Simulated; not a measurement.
# ZrCs2Cl5Br, PBE: a self-consistent calculation at fixed positions

Program: an electronic-structure code (development build), plane waves with its own PAW datasets. The cell is a crystal's, with a point defect. It was generated, and needn't be a real material.

## Input

Lengths are in Å, energies in eV and positions fractional. Keys for the starting density, mixing and convergence are left out.

```yaml
crystal:
  lattice:
    - [-0.046015, 5.091304, 5.19476]
    - [5.332285, -0.18051, 5.329255]
    - [5.308003, 5.201516, -0.156227]
  atoms:
    - { symbol: Zr, position: [0.027256, 0.008225, 0.98301] }
    - { symbol: Cs, position: [0.264205, 0.25117, 0.229184] }
    - { symbol: Cs, position: [0.753959, 0.77808, 0.746374] }
    - { symbol: Cl, position: [0.757883, 0.251769, 0.220405] }
    - { symbol: Cl, position: [0.235581, 0.762978, 0.244069] }
    - { symbol: Cl, position: [0.238047, 0.775461, 0.755932] }
    - { symbol: Cl, position: [0.747367, 0.250435, 0.778529] }
    - { symbol: Br, position: [0.251002, 0.224115, 0.745594] }
    - { symbol: Cl, position: [0.72964, 0.786649, 0.243719] }
kpoints:
  mp_grid: { grid: [3, 3, 3], shift: [0.5, 0.0, 0.0] }
magnetization:
  spin_polarized: false
scf:
  occupations: { method: gaussian, width: 0.0332 }
  lower_state_search: "off"
hamiltonian:
  pseudopotentials: { kind: paw }
  xc: pbe
total_charge: -1
basis:
  ecutwfc: 420
```

## Result

- Free energy: -23716.9453 eV per cell, -2635.2161 eV per atom (its zero depends on the PAW datasets)
- Energy extrapolated to zero smearing: -23716.9423 eV per cell
- Valence electrons: 73
- k-points at the start of the run: 14
- Spin: not polarised

Electrons near each atom are the smooth valence density's integral over a sphere (radii in Å: Zr 1.40, Cs 1.40, Cl 1.28, Br 1.40). The spheres may overlap, only waves up to 11 Å⁻¹ are summed, and the values aren't ionic charges.

| Atom | Electrons |
|---|---|
| Zr 1 | 10.23 |
| Cs 2 | 6.70 |
| Cs 3 | 6.70 |
| Cl 4 | 6.25 |
| Cl 5 | 6.27 |
| Cl 6 | 6.28 |
| Cl 7 | 6.26 |
| Br 8 | 6.29 |
| Cl 9 | 6.22 |

Long-wave Fourier components of the smooth valence density, as its integral over the cell times exp(-iG·r), in electrons:

| h k l | d, Å | Re | Im |
|---|---|---|---|
| 0 1 0 | 6.258 | 14.6 | -0.48 |
| 0 0 1 | 6.219 | 13.2 | 0.72 |
| 1 0 0 | 6.047 | 9.46 | -1.19 |
| 1 1 1 | 5.977 | 12.3 | -0.61 |
| 0 1 1 | 5.343 | 8.23 | -0.56 |
| 1 1 0 | 5.334 | 8.89 | -1.22 |
| 1 0 1 | 5.230 | 8.18 | 1.42 |
| 0 1 -1 | 3.842 | 7.51 | -3.78 |
| 1 0 -1 | 3.784 | 7.06 | -1.82 |
| 1 2 1 | 3.766 | 7.52 | -2.87 |
| 1 -1 0 | 3.763 | 5.99 | -1.43 |
| 1 1 2 | 3.713 | 6.47 | 1.18 |
| 2 1 1 | 3.636 | 6.75 | -3.95 |
| 1 1 -1 | 3.261 | 6.74 | -2.82 |

This state isn't known to be the ground state.
